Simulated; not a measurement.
# B2Na2P4K3, a composed functional: a self-consistent calculation at fixed positions

Program: an electronic-structure code (development build), plane waves with its own PAW datasets. The cell is a crystal's, with a point defect. It was generated, and needn't be a real material.

## Input

Lengths are in Å, energies in eV and positions fractional. Keys for the starting density, mixing and convergence are left out.

```yaml
crystal:
  lattice:
    - [0.005999, 5.1554, -0.066262]
    - [6.449183, -2.570169, -0.016764]
    - [0.01988, 2.714983, -10.689973]
  atoms:
    - { symbol: B, position: [0.4995, 0.99963, 0.007719] }
    - { symbol: Na, position: [0.289934, 0.459552, 0.860906] }
    - { symbol: Na, position: [0.700006, 0.55587, 0.138286] }
    - { symbol: P, position: [0.454464, 0.303509, 0.370576] }
    - { symbol: P, position: [0.531604, 0.700428, 0.625953] }
    - { symbol: K, position: [0.029331, 0.848211, 0.81992] }
    - { symbol: K, position: [0.969257, 0.145397, 0.172417] }
    - { symbol: B, position: [0.504451, 0.507277, 0.491748] }
    - { symbol: P, position: [0.36261, 0.761865, 0.087856] }
    - { symbol: P, position: [0.662272, 0.220489, 0.907066] }
    - { symbol: K, position: [0.183402, 0.761743, 0.406273] }
kpoints:
  mp_grid: { grid: [4, 3, 2], shift: [0.5, 0.5, 0.5] }
magnetization:
  spin_polarized: false
scf:
  occupations: { method: fermi_dirac }
  lower_state_search: "off"
hamiltonian:
  pseudopotentials: { kind: paw }
  xc:
    exchange: { pbe: { weight: 1.0, kappa: 0.947, mu: 0.2087 } }
    correlation: lyp
basis:
  ecutwfc: 420
```

## Result

- Free energy: -10923.8334 eV per cell, -993.0758 eV per atom (its zero depends on the PAW datasets)
- Energy extrapolated to zero smearing: -10923.7344 eV per cell
- Valence electrons: 71
- k-points at the start of the run: 12
- Spin: not polarised

Electrons near each atom are the smooth valence density's integral over a sphere (radii in Å: B 1.15, Na 1.40, P 1.39, K 1.40). The spheres may overlap, only waves up to 11 Å⁻¹ are summed, and the values aren't ionic charges.

| Atom | Electrons |
|---|---|
| B 1 | 3.10 |
| Na 2 | 8.23 |
| Na 3 | 8.26 |
| P 4 | 4.49 |
| P 5 | 4.43 |
| K 6 | 7.80 |
| K 7 | 7.81 |
| B 8 | 2.78 |
| P 9 | 4.72 |
| P 10 | 4.63 |
| K 11 | 7.81 |

Long-wave Fourier components of the smooth valence density, as its integral over the cell times exp(-iG·r), in electrons:

| h k l | d, Å | Re | Im |
|---|---|---|---|
| 0 0 1 | 10.654 | 13.0 | -4.64 |
| 0 1 0 | 6.452 | -7.56 | 8.62 |
| 0 1 1 | 5.542 | -2.89 | -5.93 |
| 0 1 -1 | 5.496 | 4.77 | -5.44 |
| 0 0 2 | 5.327 | -0.80 | 6.13 |
| 1 0 1 | 4.701 | 7.81 | 4.87 |
| 1 -1 1 | 4.687 | -2.05 | 5.59 |
| 1 -1 0 | 4.646 | 5.81 | -1.51 |
| 1 0 0 | 4.646 | -3.35 | -6.08 |
| 0 1 2 | 4.127 | 0.28 | 1.92 |
| 0 1 -2 | 4.089 | -3.02 | 2.53 |
| 1 0 2 | 4.023 | 7.46 | 0.88 |
| 1 -1 2 | 4.005 | -1.93 | -6.29 |
| 1 -1 -1 | 3.930 | 5.12 | 1.67 |

This state isn't known to be the ground state.
